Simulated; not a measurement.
# CdK2Cl6, a composed functional: a self-consistent calculation at fixed positions

Program: an electronic-structure code (development build), plane waves with its own PAW datasets. The cell is a known structure type with other elements put in, at an estimated volume. It was generated, and needn't be a real material.

## Input

Lengths are in Å, energies in eV and positions fractional. Keys for the starting density, mixing and convergence are left out.

```yaml
crystal:
  lattice:
    - [0.0, 5.072265, 5.072265]
    - [5.072265, 0.0, 5.072265]
    - [5.072265, 5.072265, 0.0]
  atoms:
    - { symbol: Cd, position: [0.0, 0.0, 0.0] }
    - { symbol: K, position: [0.25, 0.25, 0.25] }
    - { symbol: K, position: [0.75, 0.75, 0.75] }
    - { symbol: Cl, position: [0.76, 0.24, 0.24] }
    - { symbol: Cl, position: [0.24, 0.76, 0.24] }
    - { symbol: Cl, position: [0.24, 0.76, 0.76] }
    - { symbol: Cl, position: [0.76, 0.24, 0.76] }
    - { symbol: Cl, position: [0.24, 0.24, 0.76] }
    - { symbol: Cl, position: [0.76, 0.76, 0.24] }
kpoints:
  mp_grid: { grid: [3, 3, 3], shift: [0.0, 0.0, 0.0] }
magnetization:
  spin_polarized: false
scf:
  occupations: { method: fermi_dirac, width: 0.1148 }
  lower_state_search: "off"
hamiltonian:
  pseudopotentials: { kind: paw }
  xc: { exchange: slater, correlation: lyp }
basis:
  ecutwfc: 420
```

## Result

- Free energy: -17186.4093 eV per cell, -1909.6010 eV per atom (its zero depends on the PAW datasets)
- Energy extrapolated to zero smearing: -17186.2519 eV per cell
- Valence electrons: 80
- k-points at the start of the run: 4
- Spin: not polarised

Electrons near each atom are the smooth valence density's integral over a sphere (radii in Å: Cd 1.40, K 1.40, Cl 1.28). The spheres may overlap, only waves up to 11 Å⁻¹ are summed, and the values aren't ionic charges.

| Atom | Electrons |
|---|---|
| Cd 1 | 19.00 |
| K 2 | 7.75 |
| K 3 | 7.75 |
| Cl 4 | 6.07 |
| Cl 5 | 6.07 |
| Cl 6 | 6.07 |
| Cl 7 | 6.07 |
| Cl 8 | 6.07 |
| Cl 9 | 6.07 |

Long-wave Fourier components of the smooth valence density, as its integral over the cell times exp(-iG·r), in electrons:

| h k l | d, Å | Re | Im |
|---|---|---|---|
| 0 0 1 | 5.857 | 19.8 | 0.00 |
| 0 1 0 | 5.857 | 19.8 | 0.00 |
| 1 0 0 | 5.857 | 19.8 | 0.00 |
| 1 1 1 | 5.857 | 19.8 | 0.00 |
| 0 1 1 | 5.072 | 14.1 | 0.00 |
| 1 0 1 | 5.072 | 14.1 | 0.00 |
| 1 1 0 | 5.072 | 14.1 | 0.00 |
| 1 2 1 | 3.587 | 17.8 | 0.00 |
| 2 1 1 | 3.587 | 17.8 | 0.00 |
| 0 1 -1 | 3.587 | 17.8 | 0.00 |
| 1 0 -1 | 3.587 | 17.8 | 0.00 |
| 1 1 2 | 3.587 | 17.8 | 0.00 |
| 1 -1 0 | 3.587 | 17.8 | 0.00 |
| 0 1 2 | 3.059 | 13.1 | 0.00 |

This state isn't known to be the ground state.
